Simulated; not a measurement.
# Cu4La4Mg2, PBE: a self-consistent calculation at fixed positions

Program: an electronic-structure code (development build), plane waves with its own PAW datasets. The cell matches entry 7222590 of the Crystallography Open Database, at 1.041 times its volume per atom.

## Input

Lengths are in Å, energies in eV and positions fractional. Keys for the starting density, mixing and convergence are left out.

```yaml
crystal:
  lattice:
    - [8.027484, 0.0, 0.0]
    - [0.0, 8.027484, 0.0]
    - [0.0, 0.0, 4.016428]
  atoms:
    - { symbol: Cu, position: [0.3805, 0.8805, 0.0] }
    - { symbol: Cu, position: [0.1195, 0.3805, 0.0] }
    - { symbol: Cu, position: [0.6195, 0.1195, 0.0] }
    - { symbol: Cu, position: [0.8805, 0.6195, 0.0] }
    - { symbol: La, position: [0.17368, 0.67368, 0.5] }
    - { symbol: La, position: [0.32632, 0.17368, 0.5] }
    - { symbol: La, position: [0.82632, 0.32632, 0.5] }
    - { symbol: La, position: [0.67368, 0.82632, 0.5] }
    - { symbol: Mg, position: [0.0, 0.0, 0.0] }
    - { symbol: Mg, position: [0.5, 0.5, 0.0] }
kpoints:
  mp_grid: { grid: [3, 3, 5], shift: [0.0, 0.0, 0.5] }
magnetization:
  spin_polarized: false
scf:
  occupations: { method: fermi_dirac }
  lower_state_search: "off"
hamiltonian:
  pseudopotentials: { kind: paw }
  xc: pbe
basis:
  ecutwfc: 420
```

## Result

- Free energy: -55350.7990 eV per cell, -5535.0799 eV per atom (its zero depends on the PAW datasets)
- Energy extrapolated to zero smearing: -55350.6550 eV per cell
- Valence electrons: 140
- k-points at the start of the run: 9
- Spin: not polarised

Electrons near each atom are the smooth valence density's integral over a sphere (radii in Å: Cu 1.40, La 1.40, Mg 1.40). The spheres may overlap, only waves up to 11 Å⁻¹ are summed, and the values aren't ionic charges.

| Atom | Electrons |
|---|---|
| Cu 1 | 18.43 |
| Cu 2 | 18.43 |
| Cu 3 | 18.43 |
| Cu 4 | 18.43 |
| La 5 | 8.25 |
| La 6 | 8.25 |
| La 7 | 8.25 |
| La 8 | 8.25 |
| Mg 9 | 8.85 |
| Mg 10 | 8.85 |

Long-wave Fourier components of the smooth valence density, as its integral over the cell times exp(-iG·r), in electrons:

| h k l | d, Å | Re | Im |
|---|---|---|---|
| 1 1 0 | 5.676 | -26.6 | 0.00 |
| 1 -1 0 | 5.676 | -26.6 | 0.00 |
| 0 0 1 | 4.016 | 57.2 | 0.00 |
| 0 2 0 | 4.014 | 6.82 | 0.00 |
| 2 0 0 | 4.014 | 6.82 | 0.00 |
| 1 2 0 | 3.590 | 27.6 | 0.00 |
| 1 -2 0 | 3.590 | -27.6 | 0.00 |
| 2 1 0 | 3.590 | -27.6 | 0.00 |
| 2 -1 0 | 3.590 | 27.6 | 0.00 |
| 1 1 1 | 3.279 | -13.7 | 0.00 |
| 1 1 -1 | 3.279 | -13.7 | 0.00 |
| 1 -1 1 | 3.279 | -13.7 | 0.00 |
| 1 -1 -1 | 3.279 | -13.7 | 0.00 |
| 0 2 1 | 2.839 | 26.0 | 0.00 |

This state isn't known to be the ground state.
